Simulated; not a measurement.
# NiAs, BLYP +U: a self-consistent calculation at fixed positions

Program: an electronic-structure code (development build), plane waves with its own PAW datasets. The system is an isolated atom, molecule or cluster in a periodic box.

## Input

Lengths are in Å, energies in eV and positions fractional. Keys for the starting density, mixing and convergence are left out.

```yaml
crystal:
  lattice:
    - [12.19494, 0.0, 0.0]
    - [0.0, 9.648255, 0.0]
    - [0.0, 0.0, 10.23212]
  atoms:
    - { symbol: Ni, position: [0.820402, 0.068913, 0.903612] }
    - { symbol: As, position: [0.00926, 0.042172, 0.787276] }
kpoints:
  mp_grid: { grid: [1, 1, 1], shift: [0.0, 0.0, 0.0] }
magnetization:
  spin_polarized: false
scf:
  occupations: { method: fermi_dirac }
  lower_state_search: "off"
hamiltonian:
  pseudopotentials: { kind: paw }
  xc: blyp
  hubbard:
    projectors: all-electron-ortho-atomic
    sites: [{ species: Ni, l: d, u: 4.37, j: 0.51 }]
basis:
  ecutwfc: 420
```

## Result

- Free energy: -10708.5866 eV per cell, -5354.2933 eV per atom (its zero depends on the PAW datasets)
- Energy extrapolated to zero smearing: -10708.4698 eV per cell
- Valence electrons: 33
- k-points at the start of the run: 1
- Spin: not polarised

Electrons near each atom are the smooth valence density's integral over a sphere (radii in Å: Ni 1.38, As 1.40). The spheres may overlap, only waves up to 11 Å⁻¹ are summed, and the values aren't ionic charges.

| Atom | Electrons |
|---|---|
| Ni 1 | 16.99 |
| As 2 | 13.50 |

Eigenvalues of the Hubbard occupation matrices (for one spin):

- Ni 1 3d: 0.79 0.79 0.97 0.99 0.99

Long-wave Fourier components of the smooth valence density, as its integral over the cell times exp(-iG·r), in electrons:

| h k l | d, Å | Re | Im |
|---|---|---|---|
| 1 0 0 | 12.195 | 22.2 | 15.1 |
| 0 0 1 | 10.232 | 17.7 | 24.0 |
| 0 1 0 | 9.648 | 29.6 | -11.0 |
| 1 0 1 | 7.838 | 1.27 | 30.2 |
| 1 0 -1 | 7.838 | 17.4 | -5.26 |
| 1 1 0 | 7.566 | 26.3 | 6.48 |
| 1 -1 0 | 7.566 | 13.8 | 19.9 |
| 0 1 1 | 7.020 | 23.2 | 15.0 |
| 0 1 -1 | 7.020 | 8.12 | -28.3 |
| 2 0 0 | 6.098 | 2.77 | 11.5 |
| 1 1 1 | 6.084 | 11.5 | 27.3 |
| 1 1 -1 | 6.084 | 15.4 | -11.9 |
| 1 -1 1 | 6.084 | -8.92 | 27.1 |
| 1 -1 -1 | 6.084 | 15.4 | 1.51 |

This state isn't known to be the ground state.
